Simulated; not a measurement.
# In, r2SCAN: a self-consistent calculation at fixed positions

Program: an electronic-structure code (development build), plane waves with its own PAW datasets. The system is an isolated atom, molecule or cluster in a periodic box.

## Input

Lengths are in Å, energies in eV and positions fractional. Keys for the starting density, mixing and convergence are left out.

```yaml
crystal:
  lattice:
    - [9.11408, 0.0, 0.0]
    - [0.0, 11.084276, 0.0]
    - [0.0, 0.0, 10.840443]
  atoms:
    - { symbol: In, position: [0.294206, 0.164344, 0.201083] }
kpoints:
  mp_grid: { grid: [1, 1, 1], shift: [0.0, 0.0, 0.0] }
magnetization:
  spin_polarized: false
scf:
  occupations: { method: fermi_dirac }
  lower_state_search: "off"
hamiltonian:
  pseudopotentials: { kind: paw }
  xc: r2scan
basis:
  ecutwfc: 500
```

## Result

- Free energy: -5609.1850 eV per cell, -5609.1850 eV per atom (its zero depends on the PAW datasets)
- Energy extrapolated to zero smearing: -5609.0518 eV per cell
- Valence electrons: 13
- k-points at the start of the run: 1
- Spin: not polarised

Electrons near each atom are the smooth valence density's integral over a sphere (radii in Å: In 1.40). The spheres may overlap, only waves up to 11 Å⁻¹ are summed, and the values aren't ionic charges.

| Atom | Electrons |
|---|---|
| In 1 | 11.23 |

Long-wave Fourier components of the smooth valence density, as its integral over the cell times exp(-iG·r), in electrons:

| h k l | d, Å | Re | Im |
|---|---|---|---|
| 0 1 0 | 11.084 | 6.31 | -10.6 |
| 0 0 1 | 10.840 | 3.72 | -11.7 |
| 1 0 0 | 9.114 | -3.31 | -11.6 |
| 0 1 1 | 7.750 | -7.74 | -8.73 |
| 0 1 -1 | 7.750 | 11.4 | 2.67 |
| 1 1 0 | 7.040 | -11.1 | -2.96 |
| 1 -1 0 | 7.040 | 7.87 | -8.36 |
| 1 0 1 | 6.976 | -11.5 | -0.34 |
| 1 0 -1 | 6.976 | 9.55 | -6.33 |
| 1 1 1 | 5.904 | -5.88 | 9.22 |
| 1 1 -1 | 5.904 | -0.51 | -10.9 |
| 1 -1 1 | 5.904 | -5.32 | -9.55 |
| 1 -1 -1 | 5.904 | 9.86 | 4.73 |
| 0 2 0 | 5.542 | -5.06 | -9.38 |

This state isn't known to be the ground state.
